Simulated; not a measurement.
# Cd6Sr6, r2SCAN: a self-consistent calculation at fixed positions

Program: an electronic-structure code (development build), plane waves with its own PAW datasets. The cell is a slab in vacuum. It was generated, and needn't be a real material.

## Input

Lengths are in Å, energies in eV and positions fractional. Keys for the starting density, mixing and convergence are left out.

```yaml
crystal:
  lattice:
    - [4.364181, 0.0, 0.0]
    - [2.206276, -3.857267, 0.0]
    - [0.0, 0.0, 35.01741468]
  atoms:
    - { symbol: Cd, position: [0.985986, 0.011459, 0.3372088] }
    - { symbol: Cd, position: [0.966754, 0.961654, 0.52072569] }
    - { symbol: Cd, position: [0.924117, 0.954202, 0.70875431] }
    - { symbol: Cd, position: [0.006279, 0.986615, 0.24273637] }
    - { symbol: Cd, position: [0.948744, 0.012012, 0.43095884] }
    - { symbol: Cd, position: [0.935659, 0.970247, 0.61238504] }
    - { symbol: Sr, position: [0.33377, 0.337055, 0.38065352] }
    - { symbol: Sr, position: [0.260083, 0.30445, 0.57007303] }
    - { symbol: Sr, position: [0.252338, 0.310104, 0.75726363] }
    - { symbol: Sr, position: [0.660198, 0.652894, 0.28612458] }
    - { symbol: Sr, position: [0.635737, 0.647124, 0.47241718] }
    - { symbol: Sr, position: [0.603716, 0.636141, 0.65888277] }
kpoints:
  mp_grid: { grid: [5, 5, 1], shift: [0.5, 0.5, 0.0] }
magnetization:
  spin_polarized: false
scf:
  occupations: { method: fermi_dirac }
  lower_state_search: "off"
hamiltonian:
  pseudopotentials: { kind: paw }
  xc: r2scan
efield:
  axis: 3
  dipole_correction: true
basis:
  ecutwfc: 500
```

## Result

- Free energy: -70936.0579 eV per cell, -5911.3382 eV per atom (its zero depends on the PAW datasets)
- Energy extrapolated to zero smearing: -70935.9004 eV per cell
- Valence electrons: 180
- k-points at the start of the run: 13
- Spin: not polarised

Electrons near each atom are the smooth valence density's integral over a sphere (radii in Å: Cd 1.40, Sr 1.40). The spheres may overlap, only waves up to 11 Å⁻¹ are summed, and the values aren't ionic charges.

| Atom | Electrons |
|---|---|
| Cd 1 | 18.94 |
| Cd 2 | 18.93 |
| Cd 3 | 18.92 |
| Cd 4 | 18.76 |
| Cd 5 | 18.98 |
| Cd 6 | 18.99 |
| Sr 7 | 8.16 |
| Sr 8 | 8.17 |
| Sr 9 | 8.02 |
| Sr 10 | 8.14 |
| Sr 11 | 8.18 |
| Sr 12 | 8.14 |

Long-wave Fourier components of the smooth valence density, as its integral over the cell times exp(-iG·r), in electrons:

| h k l | d, Å | Re | Im |
|---|---|---|---|
| 0 0 1 | 35.017 | -101 | -6.17 |
| 0 0 2 | 17.509 | -17.2 | -1.79 |
| 0 0 3 | 11.672 | 26.7 | 5.73 |
| 0 0 4 | 8.754 | 17.2 | 4.08 |
| 0 0 5 | 7.003 | -9.76 | -5.24 |
| 0 0 6 | 5.836 | -16.8 | -5.57 |
| 0 0 7 | 5.003 | 3.57 | -0.28 |
| 0 0 8 | 4.377 | 13.2 | 17.9 |
| 0 0 9 | 3.891 | 0.82 | -4.42 |
| 0 1 0 | 3.857 | 73.6 | 7.96 |
| 0 1 1 | 3.834 | -42.1 | -14.0 |
| 0 1 -1 | 3.834 | -40.6 | 4.16 |
| 1 1 0 | 3.809 | 67.0 | 23.5 |
| 1 0 0 | 3.788 | 73.2 | 18.1 |

This state isn't known to be the ground state.
